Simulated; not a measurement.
# Li2C, a composed functional: a self-consistent calculation at fixed positions

Program: an electronic-structure code (development build), plane waves with its own PAW datasets. The cell is a known structure type with other elements put in, then strained and with its atoms displaced. It was generated, and needn't be a real material.

## Input

Lengths are in Å, energies in eV and positions fractional. Keys for the starting density, mixing and convergence are left out.

```yaml
crystal:
  lattice:
    - [-0.00556, 2.406128, 2.411217]
    - [2.402299, -0.001548, 2.407205]
    - [2.399481, 2.399299, 0.00127]
  atoms:
    - { symbol: Li, position: [0.270659, 0.246296, 0.234603] }
    - { symbol: Li, position: [0.747756, 0.753518, 0.741255] }
    - { symbol: C, position: [0.034371, 0.971969, 0.033099] }
kpoints:
  mp_grid: { grid: [4, 4, 4], shift: [0, 0, 0] }
magnetization:
  spin_polarized: false
scf:
  occupations: { method: fermi_dirac }
hamiltonian:
  pseudopotentials: { kind: paw }
  xc:
    exchange: pbe
    correlation: pbe
    exx: { coeff: 0.161, omega: 0.274 }
basis:
  ecutwfc: 420
```

## Result

The hybrid ran on the mesh above. Its free energy and density were then corrected to a 6×6×6 mesh, by adding the change that a PBE run showed between the two meshes.

- Free energy: -656.9654 eV per cell, -218.9885 eV per atom (its zero depends on the PAW datasets)
- Valence electrons: 10
- k-points at the start of the run: 36
- Spin: not polarised

Electrons near each atom are the smooth valence density's integral over a sphere (radii in Å: Li 1.40, C 1.06). The spheres may overlap, only waves up to 11 Å⁻¹ are summed, and the values aren't ionic charges.

| Atom | Electrons |
|---|---|
| Li 1 | 3.63 |
| Li 2 | 3.64 |
| C 3 | 3.46 |

Long-wave Fourier components of the smooth valence density, as its integral over the cell times exp(-iG·r), in electrons:

| h k l | d, Å | Re | Im |
|---|---|---|---|
| 1 0 0 | 2.784 | 1.79 | -0.45 |
| 0 1 0 | 2.777 | 2.17 | 0.39 |
| 1 1 1 | 2.775 | 2.15 | -0.55 |
| 0 0 1 | 2.773 | 2.14 | -0.46 |
| 1 1 0 | 2.409 | -1.65 | 0.12 |
| 0 1 1 | 2.404 | -1.67 | -0.31 |
| 1 0 1 | 2.404 | -1.80 | -0.77 |
| 2 1 1 | 1.703 | 3.27 | -0.42 |
| 1 -1 0 | 1.702 | 3.29 | -0.42 |
| 1 0 -1 | 1.702 | 3.30 | -0.36 |
| 1 2 1 | 1.700 | 3.37 | 0.00 |
| 0 1 -1 | 1.699 | 3.33 | 0.07 |
| 1 1 2 | 1.697 | 3.29 | -0.07 |
| 2 1 0 | 1.454 | 0.60 | -0.12 |

This state isn't known to be the ground state.
